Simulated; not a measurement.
# S4Tl3Ta, a composed functional: a self-consistent calculation at fixed positions

Program: an electronic-structure code (development build), plane waves with its own PAW datasets. The cell matches entry 2310548 of the Crystallography Open Database, at 1.023 times its volume per atom.

## Input

Lengths are in Å, energies in eV and positions fractional. Keys for the starting density, mixing and convergence are left out.

```yaml
crystal:
  lattice:
    - [-3.864282, 3.864282, 3.864282]
    - [3.864282, -3.864282, 3.864282]
    - [3.864282, 3.864282, -3.864282]
  atoms:
    - { symbol: S, position: [0.36, 0.36, 0.36] }
    - { symbol: S, position: [0.64, 0.0, 0.0] }
    - { symbol: S, position: [0.0, 0.0, 0.64] }
    - { symbol: S, position: [0.0, 0.64, 0.0] }
    - { symbol: Tl, position: [0.0, 0.5, 0.5] }
    - { symbol: Tl, position: [0.5, 0.0, 0.5] }
    - { symbol: Tl, position: [0.5, 0.5, 0.0] }
    - { symbol: Ta, position: [0.0, 0.0, 0.0] }
kpoints:
  mp_grid: { grid: [2, 2, 2], shift: [0, 0, 0] }
magnetization:
  spin_polarized: false
scf:
  occupations: { method: fermi_dirac }
hamiltonian:
  pseudopotentials: { kind: paw }
  xc:
    exchange: pbe
    correlation: pbe
    exx: [{ coeff: 0.378, omega: 1.172 }, { coeff: 0.116 }]
basis:
  ecutwfc: 420
```

## Result

The hybrid ran on the mesh above. Its free energy and density were then corrected to a 4×4×4 mesh, by adding the change that a PBE run showed between the two meshes.

- Free energy: -47889.2855 eV per cell, -5986.1607 eV per atom (its zero depends on the PAW datasets)
- Valence electrons: 76
- k-points at the start of the run: 3
- Spin: not polarised

Electrons near each atom are the smooth valence density's integral over a sphere (radii in Å: S 1.32, Tl 1.40, Ta 1.40). The spheres may overlap, only waves up to 11 Å⁻¹ are summed, and the values aren't ionic charges.

| Atom | Electrons |
|---|---|
| S 1 | 5.27 |
| S 2 | 5.27 |
| S 3 | 5.27 |
| S 4 | 5.27 |
| Tl 5 | 11.14 |
| Tl 6 | 11.14 |
| Tl 7 | 11.14 |
| Ta 8 | 11.02 |

Long-wave Fourier components of the smooth valence density, as its integral over the cell times exp(-iG·r), in electrons:

| h k l | d, Å | Re | Im |
|---|---|---|---|
| 1 0 -1 | 5.465 | 3.18 | 0.00 |
| 1 -1 0 | 5.465 | 3.18 | 0.00 |
| 0 0 1 | 5.465 | 3.18 | 0.00 |
| 0 1 0 | 5.465 | 3.18 | 0.00 |
| 0 1 -1 | 5.465 | 3.18 | 0.00 |
| 1 0 0 | 5.465 | 3.18 | 0.00 |
| 1 -1 -1 | 3.864 | 24.6 | 0.00 |
| 1 1 -1 | 3.864 | 24.6 | 0.00 |
| 1 -1 1 | 3.864 | 24.6 | 0.00 |
| 2 -1 -1 | 3.155 | -1.91 | -7.30 |
| 1 0 -2 | 3.155 | -1.91 | 7.30 |
| 1 -2 0 | 3.155 | -1.91 | 7.30 |
| 0 1 1 | 3.155 | -1.91 | 7.30 |
| 0 1 -2 | 3.155 | -1.91 | 7.30 |

This state isn't known to be the ground state.
